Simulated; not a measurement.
# La3Br3Ga, PBE: a self-consistent calculation at fixed positions

Program: an electronic-structure code (development build), plane waves with its own PAW datasets. The cell matches entry 1532436 of the Crystallography Open Database, at 1.012 times its volume per atom.

## Input

Lengths are in Å, energies in eV and positions fractional. Keys for the starting density, mixing and convergence are left out.

```yaml
crystal:
  lattice:
    - [6.099498, 0.0, 0.0]
    - [0.0, 6.099498, 0.0]
    - [0.0, 0.0, 6.099498]
  atoms:
    - { symbol: La, position: [0.5, 0.5, 0.0] }
    - { symbol: La, position: [0.0, 0.5, 0.5] }
    - { symbol: La, position: [0.5, 0.0, 0.5] }
    - { symbol: Br, position: [0.5, 0.0, 0.0] }
    - { symbol: Br, position: [0.0, 0.5, 0.0] }
    - { symbol: Br, position: [0.0, 0.0, 0.5] }
    - { symbol: Ga, position: [0.5, 0.5, 0.5] }
kpoints:
  mp_grid: { grid: [3, 3, 3], shift: [0.5, 0.5, 0.5] }
magnetization:
  spin_polarized: false
scf:
  occupations: { method: fermi_dirac, width: 0.0168 }
  lower_state_search: "off"
hamiltonian:
  pseudopotentials: { kind: paw }
  xc: pbe
basis:
  ecutwfc: 420
```

## Result

- Free energy: -30892.5225 eV per cell, -4413.2175 eV per atom (its zero depends on the PAW datasets)
- Energy extrapolated to zero smearing: -30892.5120 eV per cell
- Valence electrons: 67
- k-points at the start of the run: 4
- Spin: not polarised

Electrons near each atom are the smooth valence density's integral over a sphere (radii in Å: La 1.40, Br 1.40, Ga 1.40). The spheres may overlap, only waves up to 11 Å⁻¹ are summed, and the values aren't ionic charges.

| Atom | Electrons |
|---|---|
| La 1 | 8.21 |
| La 2 | 8.21 |
| La 3 | 8.21 |
| Br 4 | 6.14 |
| Br 5 | 6.14 |
| Br 6 | 6.14 |
| Ga 7 | 12.15 |

Long-wave Fourier components of the smooth valence density, as its integral over the cell times exp(-iG·r), in electrons:

| h k l | d, Å | Re | Im |
|---|---|---|---|
| 0 0 1 | 6.099 | -14.6 | 0.00 |
| 0 1 0 | 6.099 | -14.6 | 0.00 |
| 1 0 0 | 6.099 | -14.6 | 0.00 |
| 1 1 1 | 3.522 | -5.70 | 0.00 |
| 1 1 -1 | 3.522 | -5.70 | 0.00 |
| 1 -1 1 | 3.522 | -5.70 | 0.00 |
| 1 -1 -1 | 3.522 | -5.70 | 0.00 |
| 0 0 2 | 3.050 | 30.3 | 0.00 |
| 0 2 0 | 3.050 | 30.3 | 0.00 |
| 2 0 0 | 3.050 | 30.3 | 0.00 |
| 0 1 2 | 2.728 | -9.40 | 0.00 |
| 0 1 -2 | 2.728 | -9.40 | 0.00 |
| 0 2 1 | 2.728 | -9.40 | 0.00 |
| 0 2 -1 | 2.728 | -9.40 | 0.00 |

This state isn't known to be the ground state.
